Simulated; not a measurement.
# Fe2Se2, PBEsol: a self-consistent calculation at fixed positions

Program: an electronic-structure code (development build), plane waves with its own PAW datasets. The cell is a known structure type with other elements put in, at an estimated volume. It was generated, and needn't be a real material.

## Input

Lengths are in Å, energies in eV and positions fractional. Keys for the starting density, mixing and convergence are left out.

```yaml
crystal:
  lattice:
    - [3.598093, 0.0, 0.0]
    - [-1.799046, 3.116043, 0.0]
    - [0.0, 0.0, 5.350743]
  atoms:
    - { symbol: Fe, position: [0.0, 0.0, 0.0] }
    - { symbol: Fe, position: [0.0, 0.0, 0.5] }
    - { symbol: Se, position: [0.33333, 0.66667, 0.25] }
    - { symbol: Se, position: [0.66666, 0.33333, 0.75] }
kpoints:
  mp_grid: { grid: [6, 6, 4], shift: [0.0, 0.0, 0.5] }
magnetization:
  spin_polarized: false
scf:
  occupations: { method: gaussian, width: 0.0121 }
  lower_state_search: "off"
hamiltonian:
  pseudopotentials: { kind: paw }
  xc: pbesol
basis:
  ecutwfc: 420
```

## Result

- Free energy: -19746.3244 eV per cell, -4936.5811 eV per atom (its zero depends on the PAW datasets)
- Energy extrapolated to zero smearing: -19746.3237 eV per cell
- Valence electrons: 64
- k-points at the start of the run: 14
- Spin: not polarised

Electrons near each atom are the smooth valence density's integral over a sphere (radii in Å: Fe 1.40, Se 1.40). The spheres may overlap, only waves up to 11 Å⁻¹ are summed, and the values aren't ionic charges.

| Atom | Electrons |
|---|---|
| Fe 1 | 15.94 |
| Fe 2 | 15.94 |
| Se 3 | 15.25 |
| Se 4 | 15.25 |

Long-wave Fourier components of the smooth valence density, as its integral over the cell times exp(-iG·r), in electrons:

| h k l | d, Å | Re | Im |
|---|---|---|---|
| 0 1 0 | 3.116 | 12.3 | 0.00 |
| 1 0 0 | 3.116 | 12.3 | 0.00 |
| 1 -1 0 | 3.116 | 12.3 | 0.00 |
| 0 1 1 | 2.693 | 17.4 | 0.00 |
| 0 1 -1 | 2.693 | -17.4 | 0.00 |
| 1 0 1 | 2.693 | -17.4 | 0.00 |
| 1 0 -1 | 2.693 | 17.4 | 0.00 |
| 1 -1 1 | 2.693 | 17.4 | 0.00 |
| 1 -1 -1 | 2.693 | -17.4 | 0.00 |
| 0 0 2 | 2.675 | 1.39 | 0.00 |
| 0 1 2 | 2.030 | 24.9 | 0.00 |
| 0 1 -2 | 2.030 | 24.9 | 0.00 |
| 1 0 2 | 2.030 | 24.9 | 0.00 |
| 1 0 -2 | 2.030 | 24.9 | 0.00 |

This state isn't known to be the ground state.
